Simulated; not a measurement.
# Sn2ZnNa6, r2SCAN0: a self-consistent calculation at fixed positions

Program: an electronic-structure code (development build), plane waves with its own PAW datasets. The cell is strained, with displaced atoms. It was generated, and needn't be a real material.

## Input

Lengths are in Å, energies in eV and positions fractional. Keys for the starting density, mixing and convergence are left out.

```yaml
crystal:
  lattice:
    - [0.021858, 5.625072, 0.047481]
    - [5.041904, -2.792414, -0.009289]
    - [1.285074, -0.074794, -9.11506]
  atoms:
    - { symbol: Sn, position: [0.19865, 0.294118, 0.765469] }
    - { symbol: Sn, position: [0.905943, 0.736573, 0.235738] }
    - { symbol: Zn, position: [0.003431, 0.986974, 0.992154] }
    - { symbol: Na, position: [0.474651, 0.955001, 0.707505] }
    - { symbol: Na, position: [0.520501, 0.054999, 0.280769] }
    - { symbol: Na, position: [0.294062, 0.63544, 0.043819] }
    - { symbol: Na, position: [0.718501, 0.423628, 0.934266] }
    - { symbol: Na, position: [0.166431, 0.317415, 0.417511] }
    - { symbol: Na, position: [0.845131, 0.665618, 0.572438] }
kpoints:
  mp_grid: { grid: [3, 3, 1], shift: [0, 0, 0] }
magnetization:
  spin_polarized: false
scf:
  occupations: { method: fermi_dirac, width: 0.1054 }
hamiltonian:
  pseudopotentials: { kind: paw }
  xc: r2scan0
basis:
  ecutwfc: 500
```

## Result

The hybrid ran on the mesh above. Its free energy and density were then corrected to a 4×4×2 mesh, by adding the change that an r2SCAN run showed between the two meshes.

- Free energy: -24333.0296 eV per cell, -2703.6700 eV per atom (its zero depends on the PAW datasets)
- Valence electrons: 94
- k-points at the start of the run: 5
- Spin: not polarised

Electrons near each atom are the smooth valence density's integral over a sphere (radii in Å: Sn 1.40, Zn 1.40, Na 1.40). The spheres may overlap, only waves up to 11 Å⁻¹ are summed, and the values aren't ionic charges.

| Atom | Electrons |
|---|---|
| Sn 1 | 12.32 |
| Sn 2 | 12.33 |
| Zn 3 | 11.33 |
| Na 4 | 8.24 |
| Na 5 | 8.24 |
| Na 6 | 8.26 |
| Na 7 | 8.26 |
| Na 8 | 8.21 |
| Na 9 | 8.21 |

Long-wave Fourier components of the smooth valence density, as its integral over the cell times exp(-iG·r), in electrons:

| h k l | d, Å | Re | Im |
|---|---|---|---|
| 0 0 1 | 9.118 | 11.0 | 1.03 |
| 0 1 0 | 5.005 | 1.77 | 2.65 |
| 1 0 0 | 4.925 | 12.7 | -5.08 |
| 1 -1 0 | 4.882 | 11.4 | -6.94 |
| 0 1 1 | 4.665 | 15.2 | 0.11 |
| 0 0 2 | 4.559 | -5.14 | 2.30 |
| 1 -1 -1 | 4.458 | 9.27 | -4.64 |
| 1 0 1 | 4.431 | 11.4 | -5.58 |
| 1 0 -1 | 4.241 | -3.15 | 4.13 |
| 1 -1 1 | 4.165 | -4.92 | 2.59 |
| 0 1 -1 | 4.154 | -11.1 | 5.98 |
| 0 1 2 | 3.627 | 9.26 | 1.46 |
| 1 -1 -2 | 3.477 | 12.1 | -2.24 |
| 1 0 2 | 3.436 | 15.7 | 3.64 |

This state isn't known to be the ground state.
